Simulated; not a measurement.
# ReO6YSr2, PBE +U: a self-consistent calculation at fixed positions

Program: an electronic-structure code (development build), plane waves with its own PAW datasets. The cell is a slab in vacuum. It was generated, and needn't be a real material.

## Input

Lengths are in Å, energies in eV and positions fractional. Keys for the starting density, mixing and convergence are left out.

```yaml
crystal:
  lattice:
    - [5.844518, 0.0, 0.0]
    - [2.914978, -5.053138, 0.0]
    - [0.0, 0.0, 20.6381824]
  atoms:
    - { symbol: Re, position: [0.984764, 0.047282, 0.41185798] }
    - { symbol: O, position: [0.350793, 0.86003, 0.47786136] }
    - { symbol: O, position: [0.891404, 0.353249, 0.46462821] }
    - { symbol: O, position: [0.038431, 0.593321, 0.58569843] }
    - { symbol: O, position: [0.530508, 0.054675, 0.57566465] }
    - { symbol: O, position: [0.540718, 0.505648, 0.55926136] }
    - { symbol: O, position: [0.852897, 0.896457, 0.46626292] }
    - { symbol: "Y", position: [0.712896, 0.685429, 0.52028766] }
    - { symbol: Sr, position: [0.387487, 0.333582, 0.45872739] }
    - { symbol: Sr, position: [0.011058, 0.071346, 0.58814203] }
  symmetry: { detect: false, time_reversal: true }
kpoints:
  mp_grid: { grid: [4, 4, 1], shift: [0.5, 0.0, 0.0] }
magnetization:
  spin_polarized: true
scf:
  occupations: { method: fermi_dirac, width: 0.0909 }
  lower_state_search: "off"
hamiltonian:
  pseudopotentials: { kind: paw }
  xc: pbe
  hubbard:
    projectors: all-electron-ortho-atomic
    sites: [{ species: Re, l: d, u_eff: 3.62 }]
efield:
  axis: 3
  dipole_correction: true
basis:
  ecutwfc: 420
```

## Result

- Free energy: -25204.2259 eV per cell, -2520.4226 eV per atom (its zero depends on the PAW datasets)
- Energy extrapolated to zero smearing: -25204.1912 eV per cell
- Valence electrons: 82
- k-points at the start of the run: 8
- Spin: collinear
- Total spin moment of the cell: about -2.0 μB

Electrons near each atom are the smooth valence density's integral over a sphere (radii in Å: Re 1.40, O 0.95, Y 1.40, Sr 1.40). The spheres may overlap, only waves up to 11 Å⁻¹ are summed, and the values aren't ionic charges. The spin moments are the program's own, from other spheres that don't overlap.

| Atom | Electrons | Spin moment, μB |
|---|---|---|
| Re 1 | 13.77 | -1.29 |
| O 2 | 5.61 | -0.10 |
| O 3 | 5.73 | -0.02 |
| O 4 | 5.42 | 0.63 |
| O 5 | 5.43 | 0.65 |
| O 6 | 5.56 | 0.47 |
| O 7 | 5.78 | -0.04 |
| Y 8 | 9.84 | 0.03 |
| Sr 9 | 7.98 | -0.02 |
| Sr 10 | 7.92 | -0.01 |

Eigenvalues of the Hubbard occupation matrices (spin up; spin down):

- Re 1 5d: 0.13 0.17 0.20 0.28 0.31; 0.43 0.71 0.96 0.98 0.99

Long-wave Fourier components of the smooth valence density, as its integral over the cell times exp(-iG·r), in electrons:

| h k l | d, Å | Re | Im |
|---|---|---|---|
| 0 0 1 | 20.638 | -74.6 | 0.89 |
| 0 0 2 | 10.319 | 55.2 | -1.24 |
| 0 0 3 | 6.879 | -30.2 | 0.48 |
| 0 0 4 | 5.160 | 6.89 | 1.72 |
| 1 0 0 | 5.063 | 10.0 | 8.53 |
| 1 1 0 | 5.056 | 8.12 | -3.66 |
| 0 1 0 | 5.053 | 10.4 | -0.53 |
| 1 0 1 | 4.917 | -7.89 | -12.4 |
| 1 0 -1 | 4.917 | -7.04 | -4.07 |
| 1 1 1 | 4.911 | -7.02 | -2.11 |
| 1 1 -1 | 4.911 | -5.40 | 9.54 |
| 0 1 1 | 4.908 | -11.4 | -5.19 |
| 0 1 -1 | 4.908 | -5.10 | 4.51 |
| 1 0 2 | 4.545 | 2.02 | 14.7 |

This state isn't known to be the ground state.
